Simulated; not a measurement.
# Mn20Si20, r2SCAN: a self-consistent calculation at fixed positions

Program: an electronic-structure code (development build), plane waves with its own PAW datasets. The cell is a slab in vacuum. It was generated, and needn't be a real material.

## Input

Lengths are in Å, energies in eV and positions fractional. Keys for the starting density, mixing and convergence are left out.

```yaml
crystal:
  lattice:
    - [4.470052, 0.0, 0.0]
    - [0.005439, -4.611909, 0.0]
    - [0.0, 0.0, 38.56515836]
  atoms:
    - { symbol: Mn, position: [0.159648, 0.110287, 0.27422376] }
    - { symbol: Mn, position: [0.239019, 0.183997, 0.39557155] }
    - { symbol: Mn, position: [0.287065, 0.208003, 0.51616502] }
    - { symbol: Mn, position: [0.240219, 0.314623, 0.6352839] }
    - { symbol: Mn, position: [0.323734, 0.302465, 0.74952056] }
    - { symbol: Mn, position: [0.675724, 0.883384, 0.30783941] }
    - { symbol: Mn, position: [0.696614, 0.940709, 0.42038231] }
    - { symbol: Mn, position: [0.800931, 0.946913, 0.53883747] }
    - { symbol: Mn, position: [0.822381, 0.036997, 0.66192704] }
    - { symbol: Mn, position: [0.855929, 0.003606, 0.7795938] }
    - { symbol: Mn, position: [0.846965, 0.338465, 0.22156403] }
    - { symbol: Mn, position: [0.894496, 0.428386, 0.33892565] }
    - { symbol: Mn, position: [0.941255, 0.423938, 0.45365719] }
    - { symbol: Mn, position: [0.018703, 0.470607, 0.57315169] }
    - { symbol: Mn, position: [0.033583, 0.50201, 0.68989296] }
    - { symbol: Mn, position: [0.366586, 0.70987, 0.23848995] }
    - { symbol: Mn, position: [0.420156, 0.714034, 0.36282021] }
    - { symbol: Mn, position: [0.450183, 0.733224, 0.48138225] }
    - { symbol: Mn, position: [0.490129, 0.752866, 0.59732661] }
    - { symbol: Mn, position: [0.549865, 0.775105, 0.71649583] }
    - { symbol: Si, position: [0.875208, 0.829449, 0.24179537] }
    - { symbol: Si, position: [0.874328, 0.874041, 0.35663843] }
    - { symbol: Si, position: [0.961034, 0.918894, 0.47705764] }
    - { symbol: Si, position: [0.983112, 0.92553, 0.593287] }
    - { symbol: Si, position: [0.021692, 0.993635, 0.7170426] }
    - { symbol: Si, position: [0.305204, 0.164949, 0.2204062] }
    - { symbol: Si, position: [0.367935, 0.200268, 0.34151468] }
    - { symbol: Si, position: [0.417513, 0.215847, 0.45267284] }
    - { symbol: Si, position: [0.50665, 0.253586, 0.57564314] }
    - { symbol: Si, position: [0.547529, 0.278541, 0.69058146] }
    - { symbol: Si, position: [0.157501, 0.719528, 0.29706118] }
    - { symbol: Si, position: [0.233153, 0.664728, 0.42228672] }
    - { symbol: Si, position: [0.346167, 0.782707, 0.53774625] }
    - { symbol: Si, position: [0.313539, 0.740678, 0.65748858] }
    - { symbol: Si, position: [0.379519, 0.779421, 0.77876822] }
    - { symbol: Si, position: [0.714728, 0.383558, 0.2824207] }
    - { symbol: Si, position: [0.732966, 0.394651, 0.39613924] }
    - { symbol: Si, position: [0.804217, 0.419462, 0.52098993] }
    - { symbol: Si, position: [0.738532, 0.452698, 0.62969149] }
    - { symbol: Si, position: [0.841405, 0.459202, 0.74981331] }
kpoints:
  mp_grid: { grid: [4, 4, 1], shift: [0.5, 0.0, 0.0] }
magnetization:
  spin_polarized: false
scf:
  occupations: { method: cold, width: 0.1085 }
  lower_state_search: "off"
hamiltonian:
  pseudopotentials: { kind: paw }
  xc: r2scan
efield:
  axis: 3
  dipole_correction: true
  amplitude: -0.171
basis:
  ecutwfc: 500
```

## Result

- Free energy: -90850.7133 eV per cell, -2271.2678 eV per atom (its zero depends on the PAW datasets)
- Energy extrapolated to zero smearing: -90850.7173 eV per cell
- Valence electrons: 380
- k-points at the start of the run: 8
- Spin: not polarised

Electrons near each atom are the smooth valence density's integral over a sphere (radii in Å: Mn 1.40, Si 1.40). The spheres may overlap, only waves up to 11 Å⁻¹ are summed, and the values aren't ionic charges.

| Atom | Electrons |
|---|---|
| Mn 1 | 15.50 |
| Mn 2 | 15.28 |
| Mn 3 | 15.16 |
| Mn 4 | 15.26 |
| Mn 5 | 14.94 |
| Mn 6 | 15.37 |
| Mn 7 | 15.19 |
| Mn 8 | 15.43 |
| Mn 9 | 15.33 |
| Mn 10 | 14.49 |
| Mn 11 | 14.78 |
| Mn 12 | 15.36 |
| Mn 13 | 15.24 |
| Mn 14 | 15.29 |
| Mn 15 | 15.32 |
| Mn 16 | 14.99 |
| Mn 17 | 15.23 |
| Mn 18 | 15.09 |
| Mn 19 | 15.36 |
| Mn 20 | 15.06 |
| Si 21 | 3.99 |
| Si 22 | 4.33 |
| Si 23 | 3.81 |
| Si 24 | 3.91 |
| Si 25 | 3.89 |
| Si 26 | 3.88 |
| Si 27 | 3.95 |
| Si 28 | 4.08 |
| Si 29 | 3.91 |
| Si 30 | 4.29 |
| Si 31 | 4.25 |
| Si 32 | 4.06 |
| Si 33 | 4.27 |
| Si 34 | 4.14 |
| Si 35 | 3.34 |
| Si 36 | 3.71 |
| Si 37 | 3.99 |
| Si 38 | 3.89 |
| Si 39 | 4.13 |
| Si 40 | 3.78 |

Long-wave Fourier components of the smooth valence density, as its integral over the cell times exp(-iG·r), in electrons:

| h k l | d, Å | Re | Im |
|---|---|---|---|
| 0 0 1 | 38.565 | -196 | -3.11 |
| 0 0 2 | 19.283 | -55.2 | -1.51 |
| 0 0 3 | 12.855 | 43.4 | 1.38 |
| 0 0 4 | 9.641 | 43.6 | 4.86 |
| 0 0 5 | 7.713 | -2.28 | 0.67 |
| 0 0 6 | 6.428 | -30.5 | -13.4 |
| 0 0 7 | 5.509 | -15.5 | 9.36 |
| 0 0 8 | 4.821 | 12.8 | 5.23 |
| 0 1 0 | 4.612 | 7.89 | -2.58 |
| 0 1 1 | 4.579 | 4.56 | -3.81 |
| 0 1 -1 | 4.579 | -5.75 | -1.87 |
| 0 1 2 | 4.485 | -8.84 | 20.0 |
| 0 1 -2 | 4.485 | 1.58 | -12.3 |
| 1 0 0 | 4.470 | 4.93 | -0.21 |

This state isn't known to be the ground state.
